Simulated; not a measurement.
# F6SnCu, PBE: a self-consistent calculation at fixed positions

Program: an electronic-structure code (development build), plane waves with its own PAW datasets. The cell is disordered. It was generated, and needn't be a real material.

## Input

Lengths are in Å, energies in eV and positions fractional. Keys for the starting density, mixing and convergence are left out.

```yaml
crystal:
  lattice:
    - [4.713473, 0.947372, 0.583998]
    - [0.090871, 5.010185, 0.255227]
    - [-0.033023, -0.840214, 4.832024]
  atoms:
    - { symbol: F, position: [0.637666, 0.445117, 0.203781] }
    - { symbol: F, position: [0.466082, 0.023148, 0.990925] }
    - { symbol: F, position: [0.82243, 0.148565, 0.886482] }
    - { symbol: F, position: [0.786852, 0.146579, 0.435579] }
    - { symbol: Sn, position: [0.885388, 0.615524, 0.725729] }
    - { symbol: Cu, position: [0.322893, 0.960419, 0.492695] }
    - { symbol: F, position: [0.435926, 0.444787, 0.579613] }
    - { symbol: F, position: [0.329186, 0.658154, 0.005555] }
kpoints:
  mp_grid: { grid: [4, 4, 4], shift: [0.0, 0.0, 0.0] }
magnetization:
  spin_polarized: false
scf:
  occupations: { method: tetrahedron }
  lower_state_search: "off"
hamiltonian:
  pseudopotentials: { kind: paw }
  xc: pbe
basis:
  ecutwfc: 420
```

## Result

- Free energy: -17486.0890 eV per cell, -2185.7611 eV per atom (its zero depends on the PAW datasets)
- Valence electrons: 75
- k-points at the start of the run: 36
- Spin: not polarised

Electrons near each atom are the smooth valence density's integral over a sphere (radii in Å: F 0.96, Sn 1.40, Cu 1.40). The spheres may overlap, only waves up to 11 Å⁻¹ are summed, and the values aren't ionic charges.

| Atom | Electrons |
|---|---|
| F 1 | 6.45 |
| F 2 | 6.50 |
| F 3 | 6.50 |
| F 4 | 6.52 |
| Sn 5 | 11.73 |
| Cu 6 | 17.68 |
| F 7 | 6.56 |
| F 8 | 6.51 |

Long-wave Fourier components of the smooth valence density, as its integral over the cell times exp(-iG·r), in electrons:

| h k l | d, Å | Re | Im |
|---|---|---|---|
| 0 1 0 | 4.846 | 6.78 | 1.09 |
| 0 0 1 | 4.840 | -10.4 | 8.59 |
| 1 0 0 | 4.697 | -14.3 | -0.73 |
| 1 1 0 | 3.846 | 8.22 | -10.6 |
| 0 1 -1 | 3.697 | -3.32 | 4.85 |
| 1 0 1 | 3.570 | -0.91 | 17.5 |
| 0 1 1 | 3.204 | -13.2 | -2.04 |
| 1 0 -1 | 3.201 | 3.90 | -0.15 |
| 1 1 -1 | 3.047 | 6.35 | 18.4 |
| 1 -1 0 | 3.040 | -16.7 | -11.9 |
| 1 1 1 | 2.977 | -3.22 | -0.36 |
| 1 -1 1 | 2.782 | 0.22 | 12.4 |
| 0 2 0 | 2.423 | 19.5 | -9.07 |
| 0 0 2 | 2.420 | 18.5 | 0.82 |

This state isn't known to be the ground state.
